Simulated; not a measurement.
# Ca3Cl7Ag2, PBE: a self-consistent calculation at fixed positions

Program: an electronic-structure code (development build), plane waves with its own PAW datasets. The cell is a known structure type with other elements put in, then strained and with its atoms displaced. It was generated, and needn't be a real material.

## Input

Lengths are in Å, energies in eV and positions fractional. Keys for the starting density, mixing and convergence are left out.

```yaml
crystal:
  lattice:
    - [3.107226, 5.311767, -0.004135]
    - [-2.929591, 5.209209, -0.073572]
    - [0.051231, -3.57835, 9.815564]
  atoms:
    - { symbol: Ca, position: [0.122755, 0.172444, 0.438119] }
    - { symbol: Ca, position: [0.829156, 0.88596, 0.604513] }
    - { symbol: Cl, position: [0.548702, 0.607078, 0.219737] }
    - { symbol: Cl, position: [0.129489, 0.571599, 0.247607] }
    - { symbol: Cl, position: [0.526198, 0.146665, 0.228496] }
    - { symbol: Cl, position: [0.885526, 0.427747, 0.742245] }
    - { symbol: Cl, position: [0.447744, 0.392909, 0.749519] }
    - { symbol: Cl, position: [0.409239, 0.922569, 0.704959] }
    - { symbol: Cl, position: [0.573576, 0.45175, 0.529338] }
    - { symbol: Ca, position: [0.036142, 0.978305, 0.027071] }
    - { symbol: Ag, position: [0.359389, 0.312566, 0.016744] }
    - { symbol: Ag, position: [0.689977, 0.648878, 0.994292] }
kpoints:
  mp_grid: { grid: [4, 4, 2], shift: [0.0, 0.5, 0.0] }
magnetization:
  spin_polarized: false
scf:
  occupations: { method: fermi_dirac }
  lower_state_search: "off"
hamiltonian:
  pseudopotentials: { kind: paw }
  xc: pbe
basis:
  ecutwfc: 420
```

## Result

- Free energy: -28194.1764 eV per cell, -2349.5147 eV per atom (its zero depends on the PAW datasets)
- Energy extrapolated to zero smearing: -28194.1165 eV per cell
- Valence electrons: 117
- k-points at the start of the run: 16
- Spin: not polarised

Electrons near each atom are the smooth valence density's integral over a sphere (radii in Å: Ca 1.40, Cl 1.28, Ag 1.40). The spheres may overlap, only waves up to 11 Å⁻¹ are summed, and the values aren't ionic charges.

| Atom | Electrons |
|---|---|
| Ca 1 | 8.17 |
| Ca 2 | 8.22 |
| Cl 3 | 6.18 |
| Cl 4 | 6.19 |
| Cl 5 | 6.24 |
| Cl 6 | 6.19 |
| Cl 7 | 6.18 |
| Cl 8 | 6.20 |
| Cl 9 | 6.20 |
| Ca 10 | 8.18 |
| Ag 11 | 17.91 |
| Ag 12 | 17.80 |

Long-wave Fourier components of the smooth valence density, as its integral over the cell times exp(-iG·r), in electrons:

| h k l | d, Å | Re | Im |
|---|---|---|---|
| 0 0 1 | 9.787 | 23.1 | 0.47 |
| 1 0 0 | 5.239 | -18.1 | 2.17 |
| 1 1 -1 | 5.189 | -15.9 | 3.63 |
| 0 1 0 | 5.056 | -15.1 | -6.11 |
| 1 0 -1 | 4.975 | -3.53 | -0.90 |
| 1 1 0 | 4.926 | -10.2 | -0.54 |
| 0 1 -1 | 4.908 | -10.5 | 1.02 |
| 0 0 2 | 4.893 | 19.3 | -15.9 |
| 1 0 1 | 4.329 | -20.2 | -0.67 |
| 1 1 -2 | 4.306 | -14.5 | -3.44 |
| 0 1 1 | 4.167 | -13.8 | 3.72 |
| 0 1 -2 | 3.929 | -5.09 | 0.79 |
| 1 0 -2 | 3.915 | -3.83 | -2.61 |
| 1 1 1 | 3.888 | -4.52 | 1.99 |

This state isn't known to be the ground state.
